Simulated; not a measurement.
# Sc2Co4, a composed functional: a self-consistent calculation at fixed positions

Program: an electronic-structure code (development build), plane waves with its own PAW datasets. The cell is a known structure type with other elements put in, at an estimated volume. It was generated, and needn't be a real material.

## Input

Lengths are in Å, energies in eV and positions fractional. Keys for the starting density, mixing and convergence are left out.

```yaml
crystal:
  lattice:
    - [0.0, 3.422589, 3.422589]
    - [3.422589, 0.0, 3.422589]
    - [3.422589, 3.422589, 0.0]
  atoms:
    - { symbol: Sc, position: [0.0, 0.0, 0.0] }
    - { symbol: Sc, position: [0.25, 0.25, 0.25] }
    - { symbol: Co, position: [0.625, 0.625, 0.625] }
    - { symbol: Co, position: [0.125, 0.625, 0.625] }
    - { symbol: Co, position: [0.625, 0.625, 0.125] }
    - { symbol: Co, position: [0.625, 0.125, 0.625] }
kpoints:
  mp_grid: { grid: [5, 5, 5], shift: [0.0, 0.0, 0.0] }
magnetization:
  spin_polarized: false
scf:
  occupations: { method: gaussian, width: 0.0132 }
  lower_state_search: "off"
hamiltonian:
  pseudopotentials: { kind: paw }
  xc: { exchange: { slater: 0.7, rpbe: 0.3 }, correlation: lyp }
basis:
  ecutwfc: 420
```

## Result

- Free energy: -24435.2114 eV per cell, -4072.5352 eV per atom (its zero depends on the PAW datasets)
- Energy extrapolated to zero smearing: -24435.2109 eV per cell
- Valence electrons: 90
- k-points at the start of the run: 10
- Spin: not polarised

Electrons near each atom are the smooth valence density's integral over a sphere (radii in Å: Sc 1.40, Co 1.39). The spheres may overlap, only waves up to 11 Å⁻¹ are summed, and the values aren't ionic charges.

| Atom | Electrons |
|---|---|
| Sc 1 | 9.79 |
| Sc 2 | 9.79 |
| Co 3 | 17.02 |
| Co 4 | 17.02 |
| Co 5 | 17.02 |
| Co 6 | 17.02 |

Long-wave Fourier components of the smooth valence density, as its integral over the cell times exp(-iG·r), in electrons:

| h k l | d, Å | Re | Im |
|---|---|---|---|
| 0 0 1 | 3.952 | -12.3 | 12.3 |
| 0 1 0 | 3.952 | -12.3 | 12.3 |
| 1 0 0 | 3.952 | -12.3 | 12.3 |
| 1 1 1 | 3.952 | -12.3 | -12.3 |
| 0 1 -1 | 2.420 | 10.2 | 0.00 |
| 1 0 -1 | 2.420 | 10.2 | 0.00 |
| 1 1 2 | 2.420 | 10.2 | 0.00 |
| 1 -1 0 | 2.420 | 10.2 | 0.00 |
| 1 2 1 | 2.420 | 10.2 | 0.00 |
| 2 1 1 | 2.420 | 10.2 | 0.00 |
| 0 1 2 | 2.064 | 18.1 | 18.1 |
| 0 2 1 | 2.064 | 18.1 | 18.1 |
| 1 0 2 | 2.064 | 18.1 | 18.1 |
| 1 1 -1 | 2.064 | 18.1 | -18.1 |

This state isn't known to be the ground state.
